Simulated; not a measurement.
# Ca4Au4Pb2, a composed functional: a self-consistent calculation at fixed positions

Program: an electronic-structure code (development build), plane waves with its own PAW datasets. The cell matches entry 8100914 of the Crystallography Open Database, at 1.032 times its volume per atom.

## Input

Lengths are in Å, energies in eV and positions fractional. Keys for the starting density, mixing and convergence are left out.

```yaml
crystal:
  lattice:
    - [8.123952, 0.0, 0.0]
    - [0.0, 8.123952, 0.0]
    - [0.0, 0.0, 3.866306]
  atoms:
    - { symbol: Ca, position: [0.1733, 0.6733, 0.5] }
    - { symbol: Ca, position: [0.3267, 0.1733, 0.5] }
    - { symbol: Ca, position: [0.8267, 0.3267, 0.5] }
    - { symbol: Ca, position: [0.6733, 0.8267, 0.5] }
    - { symbol: Au, position: [0.62284, 0.12284, 0.0] }
    - { symbol: Au, position: [0.87716, 0.62284, 0.0] }
    - { symbol: Au, position: [0.37716, 0.87716, 0.0] }
    - { symbol: Au, position: [0.12284, 0.37716, 0.0] }
    - { symbol: Pb, position: [0.0, 0.0, 0.0] }
    - { symbol: Pb, position: [0.5, 0.5, 0.0] }
kpoints:
  mp_grid: { grid: [3, 3, 5], shift: [0.5, 0.5, 0.5] }
magnetization:
  spin_polarized: false
scf:
  occupations: { method: gaussian, width: 0.0279 }
  lower_state_search: "off"
hamiltonian:
  pseudopotentials: { kind: paw }
  xc: { exchange: b88, correlation: pbe }
basis:
  ecutwfc: 420
```

## Result

- Free energy: -83956.2094 eV per cell, -8395.6209 eV per atom (its zero depends on the PAW datasets)
- Energy extrapolated to zero smearing: -83956.2067 eV per cell
- Valence electrons: 144
- k-points at the start of the run: 9
- Spin: not polarised

Electrons near each atom are the smooth valence density's integral over a sphere (radii in Å: Ca 1.40, Au 1.40, Pb 1.40). The spheres may overlap, only waves up to 11 Å⁻¹ are summed, and the values aren't ionic charges.

| Atom | Electrons |
|---|---|
| Ca 1 | 8.44 |
| Ca 2 | 8.44 |
| Ca 3 | 8.44 |
| Ca 4 | 8.44 |
| Au 5 | 17.86 |
| Au 6 | 17.86 |
| Au 7 | 17.86 |
| Au 8 | 17.86 |
| Pb 9 | 12.01 |
| Pb 10 | 12.01 |

Long-wave Fourier components of the smooth valence density, as its integral over the cell times exp(-iG·r), in electrons:

| h k l | d, Å | Re | Im |
|---|---|---|---|
| 1 1 0 | 5.745 | -17.9 | 0.00 |
| 1 -1 0 | 5.745 | -17.9 | 0.00 |
| 0 2 0 | 4.062 | 5.19 | 0.00 |
| 2 0 0 | 4.062 | 5.19 | 0.00 |
| 0 0 1 | 3.866 | 48.3 | 0.00 |
| 1 2 0 | 3.633 | 19.1 | 0.00 |
| 1 -2 0 | 3.633 | -19.1 | 0.00 |
| 2 1 0 | 3.633 | -19.1 | 0.00 |
| 2 -1 0 | 3.633 | 19.1 | 0.00 |
| 1 1 1 | 3.208 | -4.43 | 0.00 |
| 1 1 -1 | 3.208 | -4.43 | 0.00 |
| 1 -1 1 | 3.208 | -4.43 | 0.00 |
| 1 -1 -1 | 3.208 | -4.43 | 0.00 |
| 2 2 0 | 2.872 | 21.3 | 0.00 |

This state isn't known to be the ground state.
